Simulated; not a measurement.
# Hf2Si2Se2, PBEsol: a self-consistent calculation at fixed positions

Program: an electronic-structure code (development build), plane waves with its own PAW datasets. The cell is strained, with displaced atoms. It was generated, and needn't be a real material.

## Input

Lengths are in Å, energies in eV and positions fractional. Keys for the starting density, mixing and convergence are left out.

```yaml
crystal:
  lattice:
    - [3.701033, 0.000887, -0.001227]
    - [0.000887, 3.701585, 0.001159]
    - [-0.002813, 0.002656, 8.485989]
  atoms:
    - { symbol: Hf, position: [0.999288, 0.527815, 0.223159] }
    - { symbol: Hf, position: [0.520624, 0.911444, 0.761528] }
    - { symbol: Si, position: [0.994072, 0.980765, 0.97855] }
    - { symbol: Si, position: [0.516698, 0.500605, 0.957472] }
    - { symbol: Se, position: [0.929964, 0.483489, 0.613698] }
    - { symbol: Se, position: [0.436506, 0.979981, 0.356985] }
kpoints:
  mp_grid: { grid: [5, 5, 2], shift: [0.0, 0.0, 0.0] }
magnetization:
  spin_polarized: false
scf:
  occupations: { method: fermi_dirac, width: 0.017 }
  lower_state_search: "off"
hamiltonian:
  pseudopotentials: { kind: paw }
  xc: pbesol
basis:
  ecutwfc: 420
```

## Result

- Free energy: -43291.4107 eV per cell, -7215.2351 eV per atom (its zero depends on the PAW datasets)
- Energy extrapolated to zero smearing: -43291.4103 eV per cell
- Valence electrons: 92
- k-points at the start of the run: 26
- Spin: not polarised

Electrons near each atom are the smooth valence density's integral over a sphere (radii in Å: Hf 1.40, Si 1.40, Se 1.40). The spheres may overlap, only waves up to 11 Å⁻¹ are summed, and the values aren't ionic charges.

| Atom | Electrons |
|---|---|
| Hf 1 | 23.91 |
| Hf 2 | 24.33 |
| Si 3 | 3.62 |
| Si 4 | 3.80 |
| Se 5 | 15.06 |
| Se 6 | 15.07 |

Long-wave Fourier components of the smooth valence density, as its integral over the cell times exp(-iG·r), in electrons:

| h k l | d, Å | Re | Im |
|---|---|---|---|
| 0 0 1 | 8.486 | -8.24 | -0.24 |
| 0 0 2 | 4.243 | -37.3 | -2.40 |
| 0 1 0 | 3.702 | -2.62 | 14.4 |
| 1 0 0 | 3.701 | -0.14 | 3.36 |
| 0 1 1 | 3.394 | -5.10 | 18.5 |
| 1 0 -1 | 3.393 | 9.84 | 21.2 |
| 0 1 -1 | 3.392 | 4.45 | -15.5 |
| 1 0 1 | 3.392 | -8.81 | -22.2 |
| 0 0 3 | 2.829 | 4.56 | 3.53 |
| 0 1 2 | 2.790 | -5.00 | 15.8 |
| 1 0 -2 | 2.790 | -3.76 | 26.2 |
| 0 1 -2 | 2.788 | 0.50 | -39.2 |
| 1 0 2 | 2.788 | 12.2 | -27.3 |
| 1 1 0 | 2.618 | -45.4 | -13.9 |

This state isn't known to be the ground state.
